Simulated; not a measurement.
# Pb2, r2SCAN: a self-consistent calculation at fixed positions

Program: an electronic-structure code (development build), plane waves with its own PAW datasets. The system is an isolated atom, molecule or cluster in a periodic box.

## Input

Lengths are in Å, energies in eV and positions fractional. Keys for the starting density, mixing and convergence are left out.

```yaml
crystal:
  lattice:
    - [8.790628, 0.0, 0.0]
    - [0.0, 11.561606, 0.0]
    - [0.0, 0.0, 8.410029]
  atoms:
    - { symbol: Pb, position: [0.444564228, 0.646918588, 0.52276734], spin: 1.0 }
    - { symbol: Pb, position: [0.555435772, 0.353081412, 0.47723266], spin: -1.0 }
kpoints:
  mp_grid: { grid: [1, 1, 1], shift: [0.0, 0.0, 0.0] }
magnetization:
  spin_polarized: true
scf:
  occupations: { method: gaussian, width: 0.0373 }
hamiltonian:
  pseudopotentials: { kind: paw }
  xc: r2scan
basis:
  ecutwfc: 500
```

## Result

- Free energy: -23837.4294 eV per cell, -11918.7147 eV per atom (its zero depends on the PAW datasets)
- Energy extrapolated to zero smearing: -23837.4294 eV per cell
- Valence electrons: 28
- k-points at the start of the run: 1
- Spin: collinear
- Total spin moment of the cell: about 2.0 μB

Electrons near each atom are the smooth valence density's integral over a sphere (radii in Å: Pb 1.40). The spheres may overlap, only waves up to 11 Å⁻¹ are summed, and the values aren't ionic charges. The spin moments are the program's own, from other spheres that don't overlap.

| Atom | Electrons | Spin moment, μB |
|---|---|---|
| Pb 1 | 11.84 | 0.44 |
| Pb 2 | 11.84 | 0.44 |

Long-wave Fourier components of the smooth valence density, as its integral over the cell times exp(-iG·r), in electrons:

| h k l | d, Å | Re | Im |
|---|---|---|---|
| 0 1 0 | 11.562 | -16.1 | 0.00 |
| 1 0 0 | 8.791 | -24.1 | 0.00 |
| 0 0 1 | 8.410 | -25.2 | 0.00 |
| 1 1 0 | 6.998 | 20.5 | 0.00 |
| 1 -1 0 | 6.998 | 7.26 | 0.00 |
| 0 1 1 | 6.801 | 11.7 | 0.00 |
| 0 1 -1 | 6.801 | 17.2 | 0.00 |
| 1 0 1 | 6.077 | 23.0 | 0.00 |
| 1 0 -1 | 6.077 | 20.7 | 0.00 |
| 0 2 0 | 5.781 | -5.96 | 0.00 |
| 1 1 1 | 5.379 | -16.9 | 0.00 |
| 1 1 -1 | 5.379 | -20.4 | 0.00 |
| 1 -1 1 | 5.379 | -9.58 | 0.00 |
| 1 -1 -1 | 5.379 | -3.53 | 0.00 |

This state isn't known to be the ground state.
